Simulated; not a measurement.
# B2Ni2Sm, PBE: a self-consistent calculation at fixed positions

Program: an electronic-structure code (development build), plane waves with its own PAW datasets. The cell is disordered. It was generated, and needn't be a real material.

## Input

Lengths are in Å, energies in eV and positions fractional. Keys for the starting density, mixing and convergence are left out.

```yaml
crystal:
  lattice:
    - [4.102874, -0.480629, 0.264884]
    - [0.724478, 5.276125, -0.465286]
    - [-0.409335, -0.765408, 3.40942]
  atoms:
    - { symbol: B, position: [0.303882, 0.798688, 0.852133] }
    - { symbol: B, position: [0.772776, 0.727492, 0.235755] }
    - { symbol: Ni, position: [0.154953, 0.001862, 0.449156] }
    - { symbol: Ni, position: [0.747035, 0.012569, 0.921222] }
    - { symbol: Sm, position: [0.279177, 0.424902, 0.165405] }
kpoints:
  mp_grid: { grid: [4, 4, 5], shift: [0.5, 0.5, 0.0] }
magnetization:
  spin_polarized: false
scf:
  occupations: { method: fermi_dirac }
  lower_state_search: "off"
hamiltonian:
  pseudopotentials: { kind: paw }
  xc: pbe
basis:
  ecutwfc: 420
```

## Result

- Free energy: -20229.6195 eV per cell, -4045.9239 eV per atom (its zero depends on the PAW datasets)
- Energy extrapolated to zero smearing: -20229.2494 eV per cell
- Valence electrons: 58
- k-points at the start of the run: 40
- Spin: not polarised

Electrons near each atom are the smooth valence density's integral over a sphere (radii in Å: B 1.15, Ni 1.38, Sm 1.40). The spheres may overlap, only waves up to 11 Å⁻¹ are summed, and the values aren't ionic charges.

| Atom | Electrons |
|---|---|
| B 1 | 2.64 |
| B 2 | 2.49 |
| Ni 3 | 17.93 |
| Ni 4 | 17.70 |
| Sm 5 | 13.83 |

Long-wave Fourier components of the smooth valence density, as its integral over the cell times exp(-iG·r), in electrons:

| h k l | d, Å | Re | Im |
|---|---|---|---|
| 0 1 0 | 5.074 | 21.5 | -2.67 |
| 1 0 0 | 4.138 | 5.96 | -8.24 |
| 0 0 1 | 3.338 | 4.95 | -6.23 |
| 0 1 -1 | 3.307 | -2.15 | -12.1 |
| 1 1 0 | 3.216 | 5.80 | 10.2 |
| 1 -1 0 | 3.198 | 12.1 | 9.35 |
| 1 0 -1 | 2.630 | 5.96 | 18.5 |
| 1 1 -1 | 2.620 | -4.05 | 22.7 |
| 1 0 1 | 2.567 | -21.4 | 15.1 |
| 1 -1 1 | 2.548 | -10.5 | 15.2 |
| 0 2 0 | 2.537 | 27.3 | 3.65 |
| 0 1 1 | 2.457 | -6.00 | 5.82 |
| 0 2 -1 | 2.420 | -4.31 | 2.98 |
| 1 2 0 | 2.168 | 12.1 | -2.61 |

This state isn't known to be the ground state.
